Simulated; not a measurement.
# Hf2O6MnW, a composed functional: a self-consistent calculation at fixed positions

Program: an electronic-structure code (development build), plane waves with its own PAW datasets. The cell is a slab in vacuum. It was generated, and needn't be a real material.

## Input

Lengths are in Å, energies in eV and positions fractional. Keys for the starting density, mixing and convergence are left out.

```yaml
crystal:
  lattice:
    - [5.224633, 0.0, 0.0]
    - [-2.682789, -4.503361, 0.0]
    - [0.0, 0.0, 14.376976]
  atoms:
    - { symbol: Hf, position: [0.429018, 0.540077, 0.189573] }
    - { symbol: Hf, position: [0.793885, 0.215149, 0.042773] }
    - { symbol: O, position: [0.959602, 0.030278, 0.186318] }
    - { symbol: O, position: [0.314026, 0.218571, 0.037587] }
    - { symbol: O, position: [0.299311, 0.725498, 0.038803] }
    - { symbol: O, position: [0.942603, 0.508404, 0.183027] }
    - { symbol: O, position: [0.491388, 0.04699, 0.180839] }
    - { symbol: O, position: [0.803416, 0.726354, 0.031383] }
    - { symbol: Mn, position: [0.133888, 0.87459, 0.115696] }
    - { symbol: W, position: [0.810221, 0.213724, 0.258615] }
kpoints:
  mp_grid: { grid: [4, 4, 1], shift: [0.0, 0.0, 0.0] }
magnetization:
  spin_polarized: false
scf:
  occupations: { method: fermi_dirac }
  lower_state_search: "off"
hamiltonian:
  pseudopotentials: { kind: paw }
  xc: { exchange: b88, correlation: pbe }
basis:
  ecutwfc: 420
```

## Result

- Free energy: -49245.1078 eV per cell, -4924.5108 eV per atom (its zero depends on the PAW datasets)
- Energy extrapolated to zero smearing: -49244.9241 eV per cell
- Valence electrons: 117
- k-points at the start of the run: 10
- Spin: not polarised

Electrons near each atom are the smooth valence density's integral over a sphere (radii in Å: Hf 1.40, O 0.95, Mn 1.40, W 1.40). The spheres may overlap, only waves up to 11 Å⁻¹ are summed, and the values aren't ionic charges.

| Atom | Electrons |
|---|---|
| Hf 1 | 23.62 |
| Hf 2 | 23.45 |
| O 3 | 5.84 |
| O 4 | 5.53 |
| O 5 | 5.59 |
| O 6 | 5.95 |
| O 7 | 5.87 |
| O 8 | 5.51 |
| Mn 9 | 16.50 |
| W 10 | 13.70 |

Long-wave Fourier components of the smooth valence density, as its integral over the cell times exp(-iG·r), in electrons:

| h k l | d, Å | Re | Im |
|---|---|---|---|
| 0 0 1 | 14.377 | 68.7 | -73.8 |
| 0 0 2 | 7.189 | -3.20 | -61.0 |
| 0 0 3 | 4.792 | -12.7 | -11.8 |
| 1 -1 0 | 4.550 | -11.7 | 12.1 |
| 0 1 0 | 4.503 | -0.60 | -12.9 |
| 1 0 0 | 4.489 | 1.33 | 8.77 |
| 1 -1 1 | 4.338 | 0.97 | 3.46 |
| 1 -1 -1 | 4.338 | -20.0 | -1.11 |
| 0 1 1 | 4.298 | -0.71 | -0.90 |
| 0 1 -1 | 4.298 | 10.0 | -11.3 |
| 1 0 1 | 4.285 | 5.41 | 7.90 |
| 1 0 -1 | 4.285 | 3.05 | 1.82 |
| 1 -1 2 | 3.845 | -12.5 | -8.79 |
| 1 -1 -2 | 3.845 | -10.7 | -10.4 |

This state isn't known to be the ground state.
